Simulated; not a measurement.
# As4Co2, PBEsol with spin-orbit coupling: a self-consistent calculation at fixed positions

Program: an electronic-structure code (development build), plane waves with its own PAW datasets. The cell is a known structure type with other elements put in, at an estimated volume. It was generated, and needn't be a real material.

## Input

Lengths are in Å, energies in eV and positions fractional. Keys for the starting density, mixing and convergence are left out.

```yaml
crystal:
  lattice:
    - [-3.013742, 3.013742, 2.583816]
    - [3.013742, -3.013742, 2.583816]
    - [3.013742, 3.013742, -2.583816]
  atoms:
    - { symbol: As, position: [0.658, 0.158, 0.816] }
    - { symbol: As, position: [0.158, 0.342, 0.5] }
    - { symbol: As, position: [0.342, 0.842, 0.184] }
    - { symbol: As, position: [0.842, 0.658, 0.5] }
    - { symbol: Co, position: [0.25, 0.25, 0.0] }
    - { symbol: Co, position: [0.75, 0.75, 0.0] }
kpoints:
  mp_grid: { grid: [5, 5, 4], shift: [0.0, 0.0, 0.0] }
magnetization:
  noncollinear: true
  spin_orbit: true
scf:
  occupations: { method: fermi_dirac }
hamiltonian:
  pseudopotentials: { kind: paw_fr }
  xc: pbesol
basis:
  ecutwfc: 420
```

## Result

- Free energy: -29438.9050 eV per cell, -4906.4842 eV per atom (its zero depends on the PAW datasets)
- Energy extrapolated to zero smearing: -29438.8228 eV per cell
- Valence electrons: 94
- k-points at the start of the run: 33
- Spin: spinor wavefunctions, with every site's spin moment under 0.01 μB

Electrons near each atom are the smooth valence density's integral over a sphere (radii in Å: As 1.40, Co 1.39). The spheres may overlap, only waves up to 11 Å⁻¹ are summed, and the values aren't ionic charges.

| Atom | Electrons |
|---|---|
| As 1 | 14.00 |
| As 2 | 14.00 |
| As 3 | 14.00 |
| As 4 | 14.00 |
| Co 5 | 16.81 |
| Co 6 | 16.81 |

Long-wave Fourier components of the smooth valence density, as its integral over the cell times exp(-iG·r), in electrons:

| h k l | d, Å | Re | Im |
|---|---|---|---|
| 0 0 1 | 4.262 | 14.7 | 0.00 |
| 1 -1 0 | 4.262 | 14.7 | 0.00 |
| 1 -1 1 | 3.014 | 9.16 | 0.00 |
| 1 -1 -1 | 3.014 | 9.16 | 0.00 |
| 1 1 -1 | 2.584 | 12.8 | 0.00 |
| 0 1 1 | 2.390 | 25.9 | 0.00 |
| 0 1 -2 | 2.390 | -25.9 | 0.00 |
| 1 0 1 | 2.390 | -25.9 | 0.00 |
| 1 0 -2 | 2.390 | 25.9 | 0.00 |
| 1 -2 0 | 2.390 | -25.9 | 0.00 |
| 1 -2 1 | 2.390 | 25.9 | 0.00 |
| 2 -1 0 | 2.390 | 25.9 | 0.00 |
| 2 -1 -1 | 2.390 | -25.9 | 0.00 |
| 0 2 -1 | 2.209 | -30.1 | 0.00 |

This state isn't known to be the ground state.
